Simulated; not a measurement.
# SbCa3, a composed functional: a self-consistent calculation at fixed positions

Program: an electronic-structure code (development build), plane waves with its own PAW datasets. The cell is a known structure type with other elements put in, at an estimated volume. It was generated, and needn't be a real material.

## Input

Lengths are in Å, energies in eV and positions fractional. Keys for the starting density, mixing and convergence are left out.

```yaml
crystal:
  lattice:
    - [4.819914, 0.0, 0.0]
    - [0.0, 4.819914, 0.0]
    - [0.0, 0.0, 4.819914]
  atoms:
    - { symbol: Sb, position: [0.0, 0.0, 0.0] }
    - { symbol: Ca, position: [0.0, 0.5, 0.5] }
    - { symbol: Ca, position: [0.5, 0.0, 0.5] }
    - { symbol: Ca, position: [0.5, 0.5, 0.0] }
kpoints:
  mp_grid: { grid: [2, 2, 2], shift: [0, 0, 0] }
magnetization:
  spin_polarized: false
scf:
  occupations: { method: fermi_dirac, width: 0.029 }
hamiltonian:
  pseudopotentials: { kind: paw }
  xc: { preset: r2scan0, exx: 0.364 }
basis:
  ecutwfc: 500
```

## Result

The hybrid ran on the mesh above. Its free energy and density were then corrected to a 4×4×4 mesh, by adding the change that an r2SCAN run showed between the two meshes.

- Free energy: -11965.5276 eV per cell, -2991.3819 eV per atom (its zero depends on the PAW datasets)
- Valence electrons: 45
- k-points at the start of the run: 4
- Spin: not polarised

Electrons near each atom are the smooth valence density's integral over a sphere (radii in Å: Sb 1.40, Ca 1.40). The spheres may overlap, only waves up to 11 Å⁻¹ are summed, and the values aren't ionic charges.

| Atom | Electrons |
|---|---|
| Sb 1 | 13.19 |
| Ca 2 | 8.45 |
| Ca 3 | 8.45 |
| Ca 4 | 8.45 |

Long-wave Fourier components of the smooth valence density, as its integral over the cell times exp(-iG·r), in electrons:

| h k l | d, Å | Re | Im |
|---|---|---|---|
| 0 0 1 | 4.820 | 4.35 | 0.00 |
| 0 1 0 | 4.820 | 4.35 | 0.00 |
| 1 0 0 | 4.820 | 4.35 | 0.00 |
| 0 1 1 | 3.408 | 3.88 | 0.00 |
| 0 1 -1 | 3.408 | 3.88 | 0.00 |
| 1 0 1 | 3.408 | 3.88 | 0.00 |
| 1 0 -1 | 3.408 | 3.88 | 0.00 |
| 1 1 0 | 3.408 | 3.88 | 0.00 |
| 1 -1 0 | 3.408 | 3.88 | 0.00 |
| 1 1 1 | 2.783 | 23.8 | 0.00 |
| 1 1 -1 | 2.783 | 23.8 | 0.00 |
| 1 -1 1 | 2.783 | 23.8 | 0.00 |
| 1 -1 -1 | 2.783 | 23.8 | 0.00 |
| 0 0 2 | 2.410 | 20.9 | 0.00 |

This state isn't known to be the ground state.
